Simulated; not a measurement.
# H2O2TiS2, r2SCAN +U: a self-consistent calculation at fixed positions

Program: an electronic-structure code (development build), plane waves with its own PAW datasets. The cell is a known structure type with other elements put in, at an estimated volume. It was generated, and needn't be a real material.

## Input

Lengths are in Å, energies in eV and positions fractional. Keys for the starting density, mixing and convergence are left out.

```yaml
crystal:
  lattice:
    - [1.54167925, 2.67026579, 0.0]
    - [-1.54167925, 2.67026579, 0.0]
    - [0.0, 0.0, 32.72098448]
  atoms:
    - { symbol: H, position: [0.66667, 0.66666, 0.38513] }
    - { symbol: O, position: [0.66667, 0.66666, 0.41812] }
    - { symbol: Ti, position: [0.0, 0.0, 0.45845] }
    - { symbol: O, position: [0.33333, 0.33334, 0.49822] }
    - { symbol: H, position: [0.33333, 0.33334, 0.53131] }
    - { symbol: S, position: [0.0, 0.0, 0.61768] }
    - { symbol: S, position: [0.33333, 0.33334, 0.61769] }
kpoints:
  mp_grid: { grid: [7, 7, 1], shift: [0.0, 0.0, 0.0] }
magnetization:
  spin_polarized: true
scf:
  occupations: { method: fermi_dirac }
hamiltonian:
  pseudopotentials: { kind: paw }
  xc: r2scan
  hubbard:
    projectors: all-electron-ortho-atomic
    sites: [{ species: Ti, l: d, u_eff: 6.64 }]
basis:
  ecutwfc: 500
```

## Result

- Free energy: -5476.4844 eV per cell, -782.3549 eV per atom (its zero depends on the PAW datasets)
- Energy extrapolated to zero smearing: -5476.4651 eV per cell
- Valence electrons: 38
- k-points at the start of the run: 25 (the crystal's symmetry wasn't imposed)
- Spin: collinear
- Total spin moment of the cell: about 2.0 μB

Electrons near each atom are the smooth valence density's integral over a sphere (radii in Å: H 0.66, O 0.95, Ti 1.40, S 1.32). The spheres may overlap, only waves up to 11 Å⁻¹ are summed, and the values aren't ionic charges. The spin moments are the program's own, from other spheres that don't overlap.

| Atom | Electrons | Spin moment, μB |
|---|---|---|
| H 1 | 0.81 | 0.01 |
| O 2 | 5.82 | 0.00 |
| Ti 3 | 10.93 | 1.43 |
| O 4 | 5.82 | 0.00 |
| H 5 | 0.80 | 0.01 |
| S 6 | 7.30 | 0.00 |
| S 7 | 7.30 | 0.00 |

Eigenvalues of the Hubbard occupation matrices (spin up; spin down):

- Ti 3 3d: 0.05 0.10 0.10 0.96 0.98; 0.02 0.03 0.03 0.10 0.10

Long-wave Fourier components of the smooth valence density, as its integral over the cell times exp(-iG·r), in electrons:

| h k l | d, Å | Re | Im |
|---|---|---|---|
| 0 0 1 | 32.721 | -33.3 | 1.47 |
| 0 0 2 | 16.360 | 21.3 | 0.08 |
| 0 0 3 | 10.907 | -7.67 | -5.49 |
| 0 0 4 | 8.180 | -2.12 | 12.6 |
| 0 0 5 | 6.544 | 5.20 | -17.8 |
| 0 0 6 | 5.454 | -2.52 | 18.1 |
| 0 0 7 | 4.674 | -2.38 | -13.2 |
| 0 0 8 | 4.090 | 5.77 | 5.40 |
| 0 0 9 | 3.636 | -5.82 | 1.74 |
| 0 0 10 | 3.272 | 3.09 | -5.45 |
| 0 0 11 | 2.975 | 0.37 | 5.10 |
| 0 0 12 | 2.727 | -2.61 | -2.14 |
| 0 1 0 | 2.670 | 3.21 | -1.81 |
| 1 0 0 | 2.670 | 3.16 | -1.81 |

This state isn't known to be the ground state.
